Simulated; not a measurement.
# Mn4O8H4, LDA: a self-consistent calculation at fixed positions

Program: an electronic-structure code (development build), plane waves with its own PAW datasets. The cell is a slab in vacuum. It was generated, and needn't be a real material.

## Input

Lengths are in Å, energies in eV and positions fractional. Keys for the starting density, mixing and convergence are left out.

```yaml
crystal:
  lattice:
    - [11.210203, 0.0, 0.0]
    - [-0.071544, 2.927577, 0.0]
    - [0.0, 0.0, 14.987359]
  atoms:
    - { symbol: Mn, position: [0.143286, 0.240292, 0.294114] }
    - { symbol: Mn, position: [0.362419, 0.731165, 0.136602] }
    - { symbol: Mn, position: [0.644565, 0.265697, 0.163997] }
    - { symbol: Mn, position: [0.858829, 0.710084, 0.012039] }
    - { symbol: O, position: [0.819422, 0.324671, 0.086626] }
    - { symbol: O, position: [0.694986, 0.751692, 0.247773] }
    - { symbol: O, position: [0.318184, 0.245889, 0.065226] }
    - { symbol: O, position: [0.191929, 0.744499, 0.210549] }
    - { symbol: O, position: [0.945542, 0.267406, 0.242435] }
    - { symbol: O, position: [0.576278, 0.711244, 0.092748] }
    - { symbol: O, position: [0.441411, 0.208362, 0.211139] }
    - { symbol: O, position: [0.073644, 0.73597, 0.066471] }
    - { symbol: H, position: [0.908922, 0.261838, 0.181142] }
    - { symbol: H, position: [0.609038, 0.773481, 0.030175] }
    - { symbol: H, position: [0.399466, 0.272964, 0.271087] }
    - { symbol: H, position: [0.103032, 0.71253, 0.119173] }
kpoints:
  mp_grid: { grid: [2, 6, 1], shift: [0.0, 0.5, 0.0] }
magnetization:
  spin_polarized: false
scf:
  occupations: { method: fermi_dirac, width: 0.024 }
  lower_state_search: "off"
hamiltonian:
  pseudopotentials: { kind: paw }
  xc: lda
basis:
  ecutwfc: 420
```

## Result

- Free energy: -19850.0364 eV per cell, -1240.6273 eV per atom (its zero depends on the PAW datasets)
- Energy extrapolated to zero smearing: -19850.0092 eV per cell
- Valence electrons: 112
- k-points at the start of the run: 6
- Spin: not polarised

Electrons near each atom are the smooth valence density's integral over a sphere (radii in Å: Mn 1.40, O 0.95, H 0.66). The spheres may overlap, only waves up to 11 Å⁻¹ are summed, and the values aren't ionic charges.

| Atom | Electrons |
|---|---|
| Mn 1 | 14.18 |
| Mn 2 | 15.00 |
| Mn 3 | 14.81 |
| Mn 4 | 14.92 |
| O 5 | 5.64 |
| O 6 | 5.37 |
| O 7 | 5.48 |
| O 8 | 5.48 |
| O 9 | 5.53 |
| O 10 | 5.79 |
| O 11 | 5.74 |
| O 12 | 5.67 |
| H 13 | 0.95 |
| H 14 | 0.90 |
| H 15 | 0.88 |
| H 16 | 1.39 |

Long-wave Fourier components of the smooth valence density, as its integral over the cell times exp(-iG·r), in electrons:

| h k l | d, Å | Re | Im |
|---|---|---|---|
| 0 0 1 | 14.987 | 54.0 | -76.2 |
| 1 0 0 | 11.207 | 0.29 | 0.23 |
| 1 0 1 | 8.975 | -11.3 | 15.7 |
| 1 0 -1 | 8.975 | 3.57 | 5.68 |
| 0 0 2 | 7.494 | -16.1 | -47.4 |
| 1 0 2 | 6.229 | 11.0 | 32.9 |
| 1 0 -2 | 6.229 | 1.95 | -5.72 |
| 2 0 0 | 5.603 | -10.7 | -0.38 |
| 2 0 1 | 5.249 | -16.8 | 23.2 |
| 2 0 -1 | 5.249 | 7.10 | 9.79 |
| 0 0 3 | 4.996 | -7.85 | -3.98 |
| 1 0 3 | 4.563 | 32.2 | 10.1 |
| 1 0 -3 | 4.563 | 25.9 | -6.82 |
| 2 0 2 | 4.488 | 9.24 | 27.2 |

This state isn't known to be the ground state.
